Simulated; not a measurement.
# In2Ge8, r2SCAN: a self-consistent calculation at fixed positions

Program: an electronic-structure code (development build), plane waves with its own PAW datasets. The cell is a known structure type with other elements put in, then strained and with its atoms displaced. It was generated, and needn't be a real material.

## Input

Lengths are in Å, energies in eV and positions fractional. Keys for the starting density, mixing and convergence are left out.

```yaml
crystal:
  lattice:
    - [6.732838, 0.030365, 0.05979]
    - [0.030365, 6.795266, 0.029818]
    - [0.034634, 0.017272, 4.007697]
  atoms:
    - { symbol: In, position: [0.998339, 0.997302, 0.99261] }
    - { symbol: In, position: [0.500169, 0.503076, 0.996592] }
    - { symbol: Ge, position: [0.180527, 0.677272, 0.510409] }
    - { symbol: Ge, position: [0.325213, 0.181476, 0.499839] }
    - { symbol: Ge, position: [0.818708, 0.314863, 0.508782] }
    - { symbol: Ge, position: [0.68507, 0.822672, 0.490911] }
    - { symbol: Ge, position: [0.387074, 0.880956, 0.995352] }
    - { symbol: Ge, position: [0.117728, 0.382212, 0.997247] }
    - { symbol: Ge, position: [0.616226, 0.117652, 0.001994] }
    - { symbol: Ge, position: [0.884776, 0.612996, 0.996931] }
kpoints:
  mp_grid: { grid: [3, 3, 5], shift: [0.5, 0.0, 0.5] }
magnetization:
  spin_polarized: false
scf:
  occupations: { method: fermi_dirac }
  lower_state_search: "off"
hamiltonian:
  pseudopotentials: { kind: paw }
  xc: r2scan
basis:
  ecutwfc: 500
```

## Result

- Free energy: -45640.4242 eV per cell, -4564.0424 eV per atom (its zero depends on the PAW datasets)
- Energy extrapolated to zero smearing: -45640.3651 eV per cell
- Valence electrons: 138
- k-points at the start of the run: 23
- Spin: not polarised

Electrons near each atom are the smooth valence density's integral over a sphere (radii in Å: In 1.40, Ge 1.40). The spheres may overlap, only waves up to 11 Å⁻¹ are summed, and the values aren't ionic charges.

| Atom | Electrons |
|---|---|
| In 1 | 11.60 |
| In 2 | 11.62 |
| Ge 3 | 12.72 |
| Ge 4 | 12.71 |
| Ge 5 | 12.70 |
| Ge 6 | 12.71 |
| Ge 7 | 13.17 |
| Ge 8 | 13.20 |
| Ge 9 | 13.20 |
| Ge 10 | 13.22 |

Long-wave Fourier components of the smooth valence density, as its integral over the cell times exp(-iG·r), in electrons:

| h k l | d, Å | Re | Im |
|---|---|---|---|
| 0 1 0 | 6.795 | -0.05 | -0.20 |
| 1 0 0 | 6.732 | -0.34 | 0.56 |
| 1 1 0 | 4.804 | -14.1 | 1.40 |
| 1 -1 0 | 4.761 | -14.6 | 0.77 |
| 0 0 1 | 4.007 | 18.8 | 1.91 |
| 1 0 1 | 3.470 | 0.85 | 0.97 |
| 0 1 1 | 3.465 | -0.36 | -0.25 |
| 0 1 -1 | 3.439 | -0.62 | 1.22 |
| 1 0 -1 | 3.417 | -0.94 | -1.28 |
| 0 2 0 | 3.397 | -5.55 | -0.27 |
| 2 0 0 | 3.366 | -4.89 | 0.85 |
| 1 1 1 | 3.106 | 0.94 | 0.18 |
| 1 -1 1 | 3.075 | 1.08 | -0.98 |
| 1 -1 -1 | 3.056 | 0.26 | 1.47 |

This state isn't known to be the ground state.
